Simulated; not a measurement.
# Cs2InAgCl6, B3LYP: a self-consistent calculation at fixed positions

Program: an electronic-structure code (development build), plane waves with its own PAW datasets. The cell matches entry 1546186 of the Crystallography Open Database, at 0.979 times its volume per atom.

## Input

Lengths are in Å, energies in eV and positions fractional. Keys for the starting density, mixing and convergence are left out.

```yaml
crystal:
  lattice:
    - [0.0, 5.197596, 5.197596]
    - [5.197596, 0.0, 5.197596]
    - [5.197596, 5.197596, 0.0]
  atoms:
    - { symbol: Cs, position: [0.25, 0.25, 0.25] }
    - { symbol: Cs, position: [0.75, 0.75, 0.75] }
    - { symbol: In, position: [0.0, 0.0, 0.0] }
    - { symbol: Ag, position: [0.5, 0.5, 0.5] }
    - { symbol: Cl, position: [0.76021, 0.23979, 0.23979] }
    - { symbol: Cl, position: [0.23979, 0.76021, 0.23979] }
    - { symbol: Cl, position: [0.23979, 0.76021, 0.76021] }
    - { symbol: Cl, position: [0.76021, 0.23979, 0.76021] }
    - { symbol: Cl, position: [0.23979, 0.23979, 0.76021] }
    - { symbol: Cl, position: [0.76021, 0.76021, 0.23979] }
kpoints:
  mp_grid: { grid: [2, 2, 2], shift: [0, 0, 0] }
magnetization:
  spin_polarized: false
scf:
  occupations: { method: fermi_dirac, width: 0.0187 }
hamiltonian:
  pseudopotentials: { kind: paw }
  xc: b3lyp
basis:
  ecutwfc: 420
```

## Result

The hybrid ran on the mesh above. Its free energy and density were then corrected to a 3×3×3 mesh, by adding the change that a BLYP run showed between the two meshes.

- Free energy: -31113.5191 eV per cell, -3111.3519 eV per atom (its zero depends on the PAW datasets)
- Valence electrons: 92
- k-points at the start of the run: 3
- Spin: not polarised

Electrons near each atom are the smooth valence density's integral over a sphere (radii in Å: Cs 1.40, In 1.40, Ag 1.40, Cl 1.28). The spheres may overlap, only waves up to 11 Å⁻¹ are summed, and the values aren't ionic charges.

| Atom | Electrons |
|---|---|
| Cs 1 | 6.68 |
| Cs 2 | 6.68 |
| In 3 | 11.44 |
| Ag 4 | 17.89 |
| Cl 5 | 6.27 |
| Cl 6 | 6.27 |
| Cl 7 | 6.27 |
| Cl 8 | 6.27 |
| Cl 9 | 6.27 |
| Cl 10 | 6.27 |

Long-wave Fourier components of the smooth valence density, as its integral over the cell times exp(-iG·r), in electrons:

| h k l | d, Å | Re | Im |
|---|---|---|---|
| 0 0 1 | 6.002 | -3.72 | 0.00 |
| 0 1 0 | 6.002 | -3.72 | 0.00 |
| 1 0 0 | 6.002 | -3.72 | 0.00 |
| 1 1 1 | 6.002 | -3.72 | 0.00 |
| 0 1 1 | 5.198 | 26.0 | 0.00 |
| 1 0 1 | 5.198 | 26.0 | 0.00 |
| 1 1 0 | 5.198 | 26.0 | 0.00 |
| 0 1 -1 | 3.675 | 22.4 | 0.00 |
| 1 0 -1 | 3.675 | 22.4 | 0.00 |
| 1 1 2 | 3.675 | 22.4 | 0.00 |
| 1 -1 0 | 3.675 | 22.4 | 0.00 |
| 1 2 1 | 3.675 | 22.4 | 0.00 |
| 2 1 1 | 3.675 | 22.4 | 0.00 |
| 0 1 2 | 3.134 | -5.80 | 0.00 |

This state isn't known to be the ground state.
